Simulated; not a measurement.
# SeNa2, r2SCAN: a self-consistent calculation at fixed positions

Program: an electronic-structure code (development build), plane waves with its own PAW datasets. The cell is a known structure type with other elements put in, at an estimated volume. It was generated, and needn't be a real material.

## Input

Lengths are in Å, energies in eV and positions fractional. Keys for the starting density, mixing and convergence are left out.

```yaml
crystal:
  lattice:
    - [0.0, 3.446112, 3.446112]
    - [3.446112, 0.0, 3.446112]
    - [3.446112, 3.446112, 0.0]
  atoms:
    - { symbol: Se, position: [0.0, 0.0, 0.0] }
    - { symbol: Na, position: [0.25, 0.25, 0.25] }
    - { symbol: Na, position: [0.75, 0.75, 0.75] }
kpoints:
  mp_grid: { grid: [5, 5, 5], shift: [0.0, 0.0, 0.0] }
magnetization:
  spin_polarized: false
scf:
  occupations: { method: fermi_dirac }
  lower_state_search: "off"
hamiltonian:
  pseudopotentials: { kind: paw }
  xc: r2scan
basis:
  ecutwfc: 500
```

## Result

- Free energy: -8459.1382 eV per cell, -2819.7127 eV per atom (its zero depends on the PAW datasets)
- Energy extrapolated to zero smearing: -8459.1382 eV per cell
- Valence electrons: 34
- k-points at the start of the run: 10
- Spin: not polarised

Electrons near each atom are the smooth valence density's integral over a sphere (radii in Å: Se 1.40, Na 1.40). The spheres may overlap, only waves up to 11 Å⁻¹ are summed, and the values aren't ionic charges.

| Atom | Electrons |
|---|---|
| Se 1 | 15.05 |
| Na 2 | 8.24 |
| Na 3 | 8.24 |

Long-wave Fourier components of the smooth valence density, as its integral over the cell times exp(-iG·r), in electrons:

| h k l | d, Å | Re | Im |
|---|---|---|---|
| 0 0 1 | 3.979 | 12.9 | 0.00 |
| 0 1 0 | 3.979 | 12.9 | 0.00 |
| 1 0 0 | 3.979 | 12.9 | 0.00 |
| 1 1 1 | 3.979 | 12.9 | 0.00 |
| 0 1 1 | 3.446 | -2.07 | 0.00 |
| 1 0 1 | 3.446 | -2.07 | 0.00 |
| 1 1 0 | 3.446 | -2.07 | 0.00 |
| 0 1 -1 | 2.437 | 21.4 | 0.00 |
| 1 0 -1 | 2.437 | 21.4 | 0.00 |
| 1 1 2 | 2.437 | 21.4 | 0.00 |
| 1 2 1 | 2.437 | 21.4 | 0.00 |
| 1 -1 0 | 2.437 | 21.4 | 0.00 |
| 2 1 1 | 2.437 | 21.4 | 0.00 |
| 0 1 2 | 2.078 | 7.97 | 0.00 |

This state isn't known to be the ground state.
